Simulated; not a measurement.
# Am2O4, PBE: a self-consistent calculation at fixed positions

Program: an electronic-structure code (development build), plane waves with its own PAW datasets. The cell is a known structure type with other elements put in, at an estimated volume. It was generated, and needn't be a real material.

## Input

Lengths are in Å, energies in eV and positions fractional. Keys for the starting density, mixing and convergence are left out.

```yaml
crystal:
  lattice:
    - [2.72231738, 2.72231738, 0.0]
    - [-2.72231738, 2.72231738, 0.0]
    - [0.0, 0.0, 5.44463476]
  atoms:
    - { symbol: Am, position: [0.0, 0.0, 0.0], spin: 5.0 }
    - { symbol: Am, position: [0.5, 0.5, 0.5], spin: 5.0 }
    - { symbol: O, position: [0.5, 0.0, 0.25] }
    - { symbol: O, position: [0.0, 0.5, 0.75] }
    - { symbol: O, position: [0.5, 0.0, 0.75] }
    - { symbol: O, position: [0.0, 0.5, 0.25] }
kpoints:
  mp_grid: { grid: [5, 5, 4], shift: [0.5, 0.5, 0.5] }
magnetization:
  spin_polarized: true
scf:
  occupations: { method: gaussian, width: 0.0205 }
hamiltonian:
  pseudopotentials: { kind: paw }
  xc: pbe
basis:
  ecutwfc: 420
```

## Result

- Free energy: -33507.1056 eV per cell, -5584.5176 eV per atom (its zero depends on the PAW datasets)
- Energy extrapolated to zero smearing: -33507.1049 eV per cell
- Valence electrons: 58
- k-points at the start of the run: 12
- Spin: collinear
- Total spin moment of the cell: about 10.0 μB

Electrons near each atom are the smooth valence density's integral over a sphere (radii in Å: Am 1.40, O 0.95). The spheres may overlap, only waves up to 11 Å⁻¹ are summed, and the values aren't ionic charges. The spin moments are the program's own, from other spheres that don't overlap.

| Atom | Electrons | Spin moment, μB |
|---|---|---|
| Am 1 | 14.36 | 4.86 |
| Am 2 | 14.36 | 4.86 |
| O 3 | 5.67 | -0.17 |
| O 4 | 5.67 | -0.17 |
| O 5 | 5.67 | -0.17 |
| O 6 | 5.67 | -0.17 |

Long-wave Fourier components of the smooth valence density, as the integral over the cell of the density times exp(-iG·r), in electrons:

| h k l | d, Å | Re | Im |
|---|---|---|---|
| 0 1 1 | 3.143 | 18.0 | 0.00 |
| 0 1 -1 | 3.143 | 18.0 | 0.00 |
| 1 0 1 | 3.143 | 18.0 | 0.00 |
| 1 0 -1 | 3.143 | 18.0 | 0.00 |
| 0 0 2 | 2.722 | -1.66 | 0.00 |
| 1 1 0 | 2.722 | -1.67 | 0.00 |
| 1 -1 0 | 2.722 | -1.67 | 0.00 |
| 0 2 0 | 1.925 | 19.8 | 0.00 |
| 1 1 2 | 1.925 | 19.8 | 0.00 |
| 1 1 -2 | 1.925 | 19.8 | 0.00 |
| 1 -1 2 | 1.925 | 19.8 | 0.00 |
| 1 -1 -2 | 1.925 | 19.8 | 0.00 |
| 2 0 0 | 1.925 | 19.8 | 0.00 |
| 1 2 1 | 1.642 | 5.52 | 0.00 |

This state isn't known to be the ground state. An open f shell has many self-consistent states, and a run often ends in a higher one.
